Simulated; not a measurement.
# PtCoO2, PBE +U: a self-consistent calculation at fixed positions

Program: an electronic-structure code (development build), plane waves with its own PAW datasets. The cell is a known structure type with other elements put in, then strained and with its atoms displaced. It was generated, and needn't be a real material.

## Input

Lengths are in Å, energies in eV and positions fractional. Keys for the starting density, mixing and convergence are left out.

```yaml
crystal:
  lattice:
    - [1.425122, 2.459801, -0.00313]
    - [-1.436412, 2.466319, -0.002307]
    - [0.002039, -1.648615, 5.999066]
  atoms:
    - { symbol: Pt, position: [0.882916, 0.976309, 0.983475] }
    - { symbol: Co, position: [0.516476, 0.605149, 0.528706] }
    - { symbol: O, position: [0.027484, 0.118174, 0.336305] }
    - { symbol: O, position: [0.944507, 0.942136, 0.68276] }
kpoints:
  mp_grid: { grid: [7, 7, 3], shift: [0.5, 0.5, 0.5] }
magnetization:
  spin_polarized: true
scf:
  occupations: { method: fermi_dirac }
hamiltonian:
  pseudopotentials: { kind: paw }
  xc: pbe
  hubbard:
    projectors: all-electron-ortho-atomic
    sites: [{ species: Co, l: d, u: 5.68, j: 0.5 }]
basis:
  ecutwfc: 420
```

## Result

- Free energy: -18778.3469 eV per cell, -4694.5867 eV per atom (its zero depends on the PAW datasets)
- Energy extrapolated to zero smearing: -18778.3206 eV per cell
- Valence electrons: 47
- k-points at the start of the run: 74
- Spin: collinear
- Total spin moment of the cell: about 2.1 μB

Electrons near each atom are the smooth valence density's integral over a sphere (radii in Å: Pt 1.40, Co 1.39, O 0.95). The spheres may overlap, only waves up to 11 Å⁻¹ are summed, and the values aren't ionic charges. The spin moments are the program's own, from other spheres that don't overlap.

| Atom | Electrons | Spin moment, μB |
|---|---|---|
| Pt 1 | 17.11 | -0.10 |
| Co 2 | 17.78 | 2.07 |
| O 3 | 5.69 | -0.11 |
| O 4 | 5.90 | -0.02 |

Eigenvalues of the Hubbard occupation matrices (spin up; spin down):

- Co 2 3d: 0.82 0.96 0.99 0.99 1.00; 0.09 0.16 0.24 0.98 0.99

Long-wave Fourier components of the smooth valence density, as its integral over the cell times exp(-iG·r), in electrons:

| h k l | d, Å | Re | Im |
|---|---|---|---|
| 0 0 1 | 5.997 | -4.82 | 4.65 |
| 0 0 2 | 2.999 | 17.3 | -1.52 |
| 0 1 0 | 2.456 | 6.05 | 6.89 |
| 1 0 0 | 2.446 | 2.57 | 7.54 |
| 1 1 -1 | 2.441 | -0.77 | 12.0 |
| 0 1 -1 | 2.390 | 18.5 | -4.75 |
| 1 0 -1 | 2.382 | 16.0 | 5.47 |
| 1 1 0 | 2.374 | 18.0 | -1.70 |
| 0 1 1 | 2.171 | 8.24 | -4.36 |
| 1 0 1 | 2.163 | 10.0 | 2.40 |
| 1 1 -2 | 2.162 | 8.54 | 0.42 |
| 0 1 -2 | 2.042 | -8.30 | 2.86 |
| 1 0 -2 | 2.038 | -8.27 | -0.09 |
| 1 1 1 | 2.030 | -7.95 | 14.3 |

This state isn't known to be the ground state.
